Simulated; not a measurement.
# Te4CdCr2, a composed functional: a self-consistent calculation at fixed positions

Program: an electronic-structure code (development build), plane waves with its own PAW datasets. The cell is a known structure type with other elements put in, at an estimated volume. It was generated, and needn't be a real material.

## Input

Lengths are in Å, energies in eV and positions fractional. Keys for the starting density, mixing and convergence are left out.

```yaml
crystal:
  lattice:
    - [0.0, 5.951831, 0.0]
    - [5.951831, 0.0, 0.0]
    - [2.975916, 2.975916, -6.044906]
  atoms:
    - { symbol: Te, position: [0.375, 0.375, 0.75] }
    - { symbol: Te, position: [0.625, 0.125, 0.25] }
    - { symbol: Te, position: [0.875, 0.875, 0.75] }
    - { symbol: Te, position: [0.125, 0.625, 0.25] }
    - { symbol: Cd, position: [0.0, 0.0, 0.0] }
    - { symbol: Cr, position: [0.75, 0.25, 0.5], spin: 3.0 }
    - { symbol: Cr, position: [0.5, 0.5, 0.0], spin: -3.0 }
kpoints:
  mp_grid: { grid: [4, 4, 3], shift: [0.5, 0.5, 0.0] }
magnetization:
  spin_polarized: true
scf:
  occupations: { method: fermi_dirac }
hamiltonian:
  pseudopotentials: { kind: paw }
  xc:
    exchange: { pbe: { weight: 1.0, kappa: 0.606, mu: 0.2751 } }
    correlation: lda
basis:
  ecutwfc: 420
```

## Result

- Free energy: -43496.9568 eV per cell, -6213.8510 eV per atom (its zero depends on the PAW datasets)
- Energy extrapolated to zero smearing: -43496.8971 eV per cell
- Valence electrons: 112
- k-points at the start of the run: 24
- Spin: collinear
- Total spin moment of the cell: about -6.0 μB

Electrons near each atom are the smooth valence density's integral over a sphere (radii in Å: Te 1.40, Cd 1.40, Cr 1.40). The spheres may overlap, only waves up to 11 Å⁻¹ are summed, and the values aren't ionic charges. The spin moments are the program's own, from other spheres that don't overlap.

| Atom | Electrons | Spin moment, μB |
|---|---|---|
| Te 1 | 14.29 | 0.11 |
| Te 2 | 14.29 | 0.11 |
| Te 3 | 14.29 | 0.11 |
| Te 4 | 14.29 | 0.11 |
| Cd 5 | 19.10 | -0.01 |
| Cr 6 | 13.24 | -2.97 |
| Cr 7 | 13.24 | -2.95 |

Long-wave Fourier components of the smooth valence density, as its integral over the cell times exp(-iG·r), in electrons:

| h k l | d, Å | Re | Im |
|---|---|---|---|
| 0 0 1 | 6.045 | 17.8 | 0.00 |
| 0 1 0 | 5.340 | 5.24 | -12.0 |
| 0 1 1 | 5.340 | 5.24 | 12.0 |
| 1 0 0 | 5.340 | 5.24 | 12.0 |
| 1 0 1 | 5.340 | 5.24 | -12.0 |
| 1 1 1 | 4.209 | 15.9 | 0.00 |
| 1 -1 0 | 4.209 | 15.9 | 0.00 |
| 1 1 0 | 3.454 | 35.0 | 42.2 |
| 1 1 2 | 3.454 | 35.0 | -42.2 |
| 1 -1 1 | 3.454 | 35.0 | 42.2 |
| 1 -1 -1 | 3.454 | 35.0 | -42.2 |
| 0 1 2 | 3.337 | 4.38 | -9.93 |
| 0 1 -1 | 3.337 | 4.38 | 9.93 |
| 1 0 2 | 3.337 | 4.38 | 9.93 |

This state isn't known to be the ground state.
